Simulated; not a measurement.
# Si2Rh2Lu, a composed functional: a self-consistent calculation at fixed positions

Program: an electronic-structure code (development build), plane waves with its own PAW datasets. The cell is a crystal's, with a point defect. It was generated, and needn't be a real material.

## Input

Lengths are in Å, energies in eV and positions fractional. Keys for the starting density, mixing and convergence are left out.

```yaml
crystal:
  lattice:
    - [0.023031, 3.910581, -0.03699]
    - [3.910295, 0.023031, 0.02485]
    - [1.936005, 2.012442, -4.961726]
  atoms:
    - { symbol: Si, position: [0.710456, 0.283286, 0.494312] }
    - { symbol: Rh, position: [0.304055, 0.719206, 0.504959] }
    - { symbol: Lu, position: [0.079181, 0.980645, 0.964519] }
    - { symbol: Rh, position: [0.298511, 0.31499, 0.287829] }
    - { symbol: Si, position: [0.657491, 0.604693, 0.687912] }
kpoints:
  mp_grid: { grid: [5, 5, 4], shift: [0.0, 0.0, 0.5] }
magnetization:
  spin_polarized: false
scf:
  occupations: { method: fermi_dirac, width: 0.098 }
  lower_state_search: "off"
hamiltonian:
  pseudopotentials: { kind: paw }
  xc: { exchange: slater, correlation: pbe }
basis:
  ecutwfc: 420
```

## Result

- Free energy: -28055.6295 eV per cell, -5611.1259 eV per atom (its zero depends on the PAW datasets)
- Energy extrapolated to zero smearing: -28055.5823 eV per cell
- Valence electrons: 67
- k-points at the start of the run: 50
- Spin: not polarised

Electrons near each atom are the smooth valence density's integral over a sphere (radii in Å: Si 1.40, Rh 1.40, Lu 1.40). The spheres may overlap, only waves up to 11 Å⁻¹ are summed, and the values aren't ionic charges.

| Atom | Electrons |
|---|---|
| Si 1 | 4.77 |
| Rh 2 | 17.37 |
| Lu 3 | 22.92 |
| Rh 4 | 17.02 |
| Si 5 | 4.89 |

Long-wave Fourier components of the smooth valence density, as its integral over the cell times exp(-iG·r), in electrons:

| h k l | d, Å | Re | Im |
|---|---|---|---|
| 0 0 1 | 4.955 | -0.27 | -6.38 |
| 1 0 1 | 3.660 | 11.8 | 9.54 |
| 0 1 0 | 3.653 | 9.83 | 2.43 |
| 0 1 1 | 3.621 | 9.93 | 1.73 |
| 1 0 0 | 3.614 | 7.53 | -29.2 |
| 1 1 1 | 2.781 | 14.3 | 5.41 |
| 1 -1 0 | 2.748 | 14.5 | -3.99 |
| 1 0 2 | 2.547 | 18.6 | -2.13 |
| 0 1 -1 | 2.539 | 27.1 | -11.0 |
| 0 1 2 | 2.508 | 19.1 | 22.4 |
| 1 0 -1 | 2.500 | 23.7 | -2.52 |
| 0 0 2 | 2.477 | 14.8 | 9.56 |
| 1 1 2 | 2.430 | 26.6 | -8.55 |
| 1 -1 1 | 2.426 | 20.2 | -18.2 |

This state isn't known to be the ground state.
